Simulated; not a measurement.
# Fe2Mn4O8, PBE +U: a self-consistent calculation at fixed positions

Program: an electronic-structure code (development build), plane waves with its own PAW datasets. The cell is a known structure type with other elements put in, at an estimated volume. It was generated, and needn't be a real material.

## Input

Lengths are in Å, energies in eV and positions fractional. Keys for the starting density, mixing and convergence are left out.

```yaml
crystal:
  lattice:
    - [0.0, 4.1966358, 4.1966358]
    - [4.1966358, 0.0, 4.1966358]
    - [4.1966358, 4.1966358, 0.0]
  atoms:
    - { symbol: Fe, position: [0.125, 0.125, 0.125] }
    - { symbol: Fe, position: [0.875, 0.875, 0.875] }
    - { symbol: Mn, position: [0.5, 0.5, 0.5] }
    - { symbol: Mn, position: [0.0, 0.5, 0.5] }
    - { symbol: Mn, position: [0.5, 0.5, 0.0] }
    - { symbol: Mn, position: [0.5, 0.0, 0.5] }
    - { symbol: O, position: [0.26265, 0.26265, 0.26265] }
    - { symbol: O, position: [0.28795, 0.73735, 0.73735] }
    - { symbol: O, position: [0.26265, 0.26265, 0.71205] }
    - { symbol: O, position: [0.73735, 0.28795, 0.73735] }
    - { symbol: O, position: [0.71205, 0.26265, 0.26265] }
    - { symbol: O, position: [0.73735, 0.73735, 0.73735] }
    - { symbol: O, position: [0.26265, 0.71205, 0.26265] }
    - { symbol: O, position: [0.73735, 0.73735, 0.28795] }
kpoints:
  mp_grid: { grid: [4, 4, 4], shift: [0.0, 0.0, 0.0] }
magnetization:
  spin_polarized: true
scf:
  occupations: { method: fermi_dirac, width: 0.0114 }
hamiltonian:
  pseudopotentials: { kind: paw }
  xc: pbe
  hubbard:
    projectors: all-electron-ortho-atomic
    sites:
      - { species: Fe, l: d, u: 6.71, j: 0.61 }
      - { species: Mn, l: d, u: 4.4, j: 0.43 }
total_charge: -1
basis:
  ecutwfc: 420
```

## Result

- Free energy: -29073.4264 eV per cell, -2076.6733 eV per atom (its zero depends on the PAW datasets)
- Energy extrapolated to zero smearing: -29073.4247 eV per cell
- Valence electrons: 141
- k-points at the start of the run: 36 (the crystal's symmetry wasn't imposed)
- Spin: collinear
- Total spin moment of the cell: about -9.0 μB

Electrons near each atom are the smooth valence density's integral over a sphere (radii in Å: Fe 1.40, Mn 1.40, O 0.95). The spheres may overlap, only waves up to 11 Å⁻¹ are summed, and the values aren't ionic charges. The spin moments are the program's own, from other spheres that don't overlap.

| Atom | Electrons | Spin moment, μB |
|---|---|---|
| Fe 1 | 15.64 | 3.28 |
| Fe 2 | 15.64 | 3.28 |
| Mn 3 | 15.15 | -3.64 |
| Mn 4 | 15.15 | -3.64 |
| Mn 5 | 15.15 | -3.64 |
| Mn 6 | 15.15 | -3.64 |
| O 7 | 5.80 | 0.05 |
| O 8 | 5.79 | 0.05 |
| O 9 | 5.80 | 0.05 |
| O 10 | 5.79 | 0.05 |
| O 11 | 5.79 | 0.05 |
| O 12 | 5.80 | 0.05 |
| O 13 | 5.79 | 0.05 |
| O 14 | 5.80 | 0.05 |

Long-wave Fourier components of the smooth valence density, as its integral over the cell times exp(-iG·r), in electrons:

| h k l | d, Å | Re | Im |
|---|---|---|---|
| 0 0 1 | 4.846 | -11.1 | 0.00 |
| 0 1 0 | 4.846 | -11.1 | 0.00 |
| 1 0 0 | 4.846 | -11.1 | 0.00 |
| 1 1 1 | 4.846 | 11.1 | 0.00 |
| 0 1 -1 | 2.967 | 23.3 | 0.00 |
| 1 0 -1 | 2.967 | 23.5 | 0.00 |
| 1 1 2 | 2.967 | -23.5 | 0.00 |
| 1 2 1 | 2.967 | -23.5 | 0.00 |
| 1 -1 0 | 2.967 | 23.5 | 0.00 |
| 2 1 1 | 2.967 | -23.3 | 0.00 |
| 1 1 -1 | 2.531 | 31.6 | 0.00 |
| 1 2 0 | 2.531 | -31.6 | 0.00 |
| 1 2 2 | 2.531 | -31.7 | 0.00 |
| 2 1 0 | 2.531 | -31.6 | 0.00 |

This state isn't known to be the ground state.
